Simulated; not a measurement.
# Pt2Cl10, PBE: a self-consistent calculation at fixed positions

Program: an electronic-structure code (development build), plane waves with its own PAW datasets. The cell is a known structure type with other elements put in, at an estimated volume. It was generated, and needn't be a real material.

## Input

Lengths are in Å, energies in eV and positions fractional. Keys for the starting density, mixing and convergence are left out.

```yaml
crystal:
  lattice:
    - [6.096348, 0.0, 0.0]
    - [-2.92483, 5.954539, 0.0]
    - [-0.14047, -3.322566, 8.409562]
  atoms:
    - { symbol: Pt, position: [0.89344, 0.77745, 0.27635] }
    - { symbol: Pt, position: [0.10656, 0.22255, 0.72365] }
    - { symbol: Cl, position: [0.2479, 0.18731, 0.45515] }
    - { symbol: Cl, position: [0.7521, 0.81269, 0.54485] }
    - { symbol: Cl, position: [0.12329, 0.61827, 0.35255] }
    - { symbol: Cl, position: [0.87671, 0.38173, 0.64745] }
    - { symbol: Cl, position: [0.69257, 0.99432, 0.25183] }
    - { symbol: Cl, position: [0.30743, 0.00568, 0.74817] }
    - { symbol: Cl, position: [0.54584, 0.41557, 0.16637] }
    - { symbol: Cl, position: [0.45416, 0.58443, 0.83363] }
    - { symbol: Cl, position: [0.07785, 0.81505, 0.06369] }
    - { symbol: Cl, position: [0.92215, 0.18495, 0.93631] }
kpoints:
  mp_grid: { grid: [4, 3, 2], shift: [0.5, 0.5, 0.0] }
magnetization:
  spin_polarized: false
scf:
  occupations: { method: fermi_dirac, width: 0.0203 }
  lower_state_search: "off"
hamiltonian:
  pseudopotentials: { kind: paw }
  xc: pbe
basis:
  ecutwfc: 420
```

## Result

- Free energy: -35843.5114 eV per cell, -2986.9593 eV per atom (its zero depends on the PAW datasets)
- Energy extrapolated to zero smearing: -35843.5012 eV per cell
- Valence electrons: 106
- k-points at the start of the run: 12
- Spin: not polarised

Electrons near each atom are the smooth valence density's integral over a sphere (radii in Å: Pt 1.40, Cl 1.28). The spheres may overlap, only waves up to 11 Å⁻¹ are summed, and the values aren't ionic charges.

| Atom | Electrons |
|---|---|
| Pt 1 | 17.01 |
| Pt 2 | 17.01 |
| Cl 3 | 6.10 |
| Cl 4 | 6.10 |
| Cl 5 | 6.13 |
| Cl 6 | 6.13 |
| Cl 7 | 6.12 |
| Cl 8 | 6.12 |
| Cl 9 | 6.15 |
| Cl 10 | 6.15 |
| Cl 11 | 6.14 |
| Cl 12 | 6.14 |

Long-wave Fourier components of the smooth valence density, as its integral over the cell times exp(-iG·r), in electrons:

| h k l | d, Å | Re | Im |
|---|---|---|---|
| 0 0 1 | 8.410 | -7.35 | 0.00 |
| 0 1 -1 | 5.683 | -33.3 | 0.00 |
| 0 1 0 | 5.538 | 7.16 | 0.00 |
| 1 0 0 | 5.377 | 26.8 | 0.00 |
| 1 -1 0 | 5.304 | 24.4 | 0.00 |
| 1 0 -1 | 4.968 | -24.4 | 0.00 |
| 1 -1 1 | 4.872 | -24.0 | 0.00 |
| 0 0 2 | 4.205 | -27.7 | 0.00 |
| 1 0 1 | 4.190 | 13.5 | 0.00 |
| 1 -1 -1 | 4.179 | 15.6 | 0.00 |
| 0 1 -2 | 4.166 | 5.85 | 0.00 |
| 0 1 1 | 3.999 | 26.8 | 0.00 |
| 1 0 -2 | 3.659 | -11.9 | 0.00 |
| 1 -1 2 | 3.604 | -13.8 | 0.00 |

This state isn't known to be the ground state.
